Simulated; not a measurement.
# Co2Ta4, PBE: a self-consistent calculation at fixed positions

Program: an electronic-structure code (development build), plane waves with its own PAW datasets. The cell matches entry 1524529 of the Crystallography Open Database, at 1.034 times its volume per atom.

## Input

Lengths are in Å, energies in eV and positions fractional. Keys for the starting density, mixing and convergence are left out.

```yaml
crystal:
  lattice:
    - [0.0, 0.0, 5.024444]
    - [3.092121, -3.092121, 2.512222]
    - [3.092121, 3.092121, -2.512222]
  atoms:
    - { symbol: Co, position: [0.25, 0.0, 0.0] }
    - { symbol: Co, position: [0.75, 0.0, 0.0] }
    - { symbol: Ta, position: [0.6602, 0.5, 0.8204] }
    - { symbol: Ta, position: [0.1602, 0.1796, 0.5] }
    - { symbol: Ta, position: [0.3398, 0.5, 0.1796] }
    - { symbol: Ta, position: [0.8398, 0.8204, 0.5] }
kpoints:
  mp_grid: { grid: [5, 4, 4], shift: [0.5, 0.5, 0.5] }
magnetization:
  spin_polarized: false
scf:
  occupations: { method: fermi_dirac }
  lower_state_search: "off"
hamiltonian:
  pseudopotentials: { kind: paw }
  xc: pbe
basis:
  ecutwfc: 420
```

## Result

- Free energy: -49982.8836 eV per cell, -8330.4806 eV per atom (its zero depends on the PAW datasets)
- Energy extrapolated to zero smearing: -49982.7851 eV per cell
- Valence electrons: 86
- k-points at the start of the run: 26
- Spin: not polarised

Electrons near each atom are the smooth valence density's integral over a sphere (radii in Å: Co 1.39, Ta 1.40). The spheres may overlap, only waves up to 11 Å⁻¹ are summed, and the values aren't ionic charges.

| Atom | Electrons |
|---|---|
| Co 1 | 17.26 |
| Co 2 | 17.26 |
| Ta 3 | 11.23 |
| Ta 4 | 11.23 |
| Ta 5 | 11.23 |
| Ta 6 | 11.23 |

Long-wave Fourier components of the smooth valence density, as its integral over the cell times exp(-iG·r), in electrons:

| h k l | d, Å | Re | Im |
|---|---|---|---|
| 0 0 1 | 4.373 | 18.7 | 0.00 |
| 0 1 0 | 4.373 | 18.7 | 0.00 |
| 0 1 1 | 3.092 | 14.0 | 0.00 |
| 0 1 -1 | 3.092 | 14.0 | 0.00 |
| 2 1 -1 | 2.512 | -2.31 | 0.00 |
| 1 0 1 | 2.423 | -14.8 | 0.00 |
| 1 0 -2 | 2.423 | 14.8 | 0.00 |
| 1 1 1 | 2.423 | 14.8 | 0.00 |
| 1 1 -2 | 2.423 | -14.8 | 0.00 |
| 1 2 0 | 2.423 | -14.8 | 0.00 |
| 1 2 -1 | 2.423 | 14.8 | 0.00 |
| 1 -1 0 | 2.423 | 14.8 | 0.00 |
| 1 -1 -1 | 2.423 | -14.8 | 0.00 |
| 0 0 2 | 2.187 | 23.5 | 0.00 |

This state isn't known to be the ground state.
